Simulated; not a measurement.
# Ge2ThRu2, r2SCAN: a self-consistent calculation at fixed positions

Program: an electronic-structure code (development build), plane waves with its own PAW datasets. The cell is strained, with displaced atoms. It was generated, and needn't be a real material.

## Input

Lengths are in Å, energies in eV and positions fractional. Keys for the starting density, mixing and convergence are left out.

```yaml
crystal:
  lattice:
    - [0.013343, 4.277109, 0.059413]
    - [4.283989, 0.013343, -0.037573]
    - [2.192469, 2.075962, -5.054808]
  atoms:
    - { symbol: Ge, position: [0.37922, 0.390118, 0.221732] }
    - { symbol: Ge, position: [0.62859, 0.585599, 0.778562] }
    - { symbol: Th, position: [0.036319, 0.007722, 0.976895] }
    - { symbol: Ru, position: [0.714048, 0.235872, 0.501712] }
    - { symbol: Ru, position: [0.271967, 0.705984, 0.49331] }
kpoints:
  mp_grid: { grid: [5, 5, 4], shift: [0.0, 0.0, 0.0] }
magnetization:
  spin_polarized: false
scf:
  occupations: { method: fermi_dirac }
  lower_state_search: "off"
hamiltonian:
  pseudopotentials: { kind: paw }
  xc: r2scan
basis:
  ecutwfc: 500
```

## Result

- Free energy: -33634.3018 eV per cell, -6726.8604 eV per atom (its zero depends on the PAW datasets)
- Energy extrapolated to zero smearing: -33634.2409 eV per cell
- Valence electrons: 72
- k-points at the start of the run: 51
- Spin: not polarised

Electrons near each atom are the smooth valence density's integral over a sphere (radii in Å: Ge 1.40, Th 1.40, Ru 1.40). The spheres may overlap, only waves up to 11 Å⁻¹ are summed, and the values aren't ionic charges.

| Atom | Electrons |
|---|---|
| Ge 1 | 13.52 |
| Ge 2 | 13.48 |
| Th 3 | 8.50 |
| Ru 4 | 15.23 |
| Ru 5 | 15.23 |

Long-wave Fourier components of the smooth valence density, as the integral over the cell of the density times exp(-iG·r), in electrons:

| h k l | d, Å | Re | Im |
|---|---|---|---|
| 0 0 1 | 5.064 | -14.7 | 0.71 |
| 1 0 0 | 3.979 | -14.2 | -1.20 |
| 0 1 1 | 3.970 | -6.98 | -0.06 |
| 0 1 0 | 3.921 | -14.3 | -2.09 |
| 1 0 1 | 3.901 | -8.59 | 0.17 |
| 1 1 1 | 3.036 | 4.32 | -4.28 |
| 1 -1 0 | 3.016 | 4.25 | -0.02 |
| 1 0 -1 | 2.686 | 16.6 | -1.20 |
| 0 1 2 | 2.674 | 10.5 | 0.93 |
| 0 1 -1 | 2.629 | 11.3 | 0.23 |
| 1 -1 -1 | 2.628 | 18.7 | -3.37 |
| 1 0 2 | 2.615 | 7.92 | -0.18 |
| 1 1 0 | 2.612 | 21.9 | 3.20 |
| 1 1 2 | 2.596 | 22.0 | 4.45 |

This state isn't known to be the ground state.
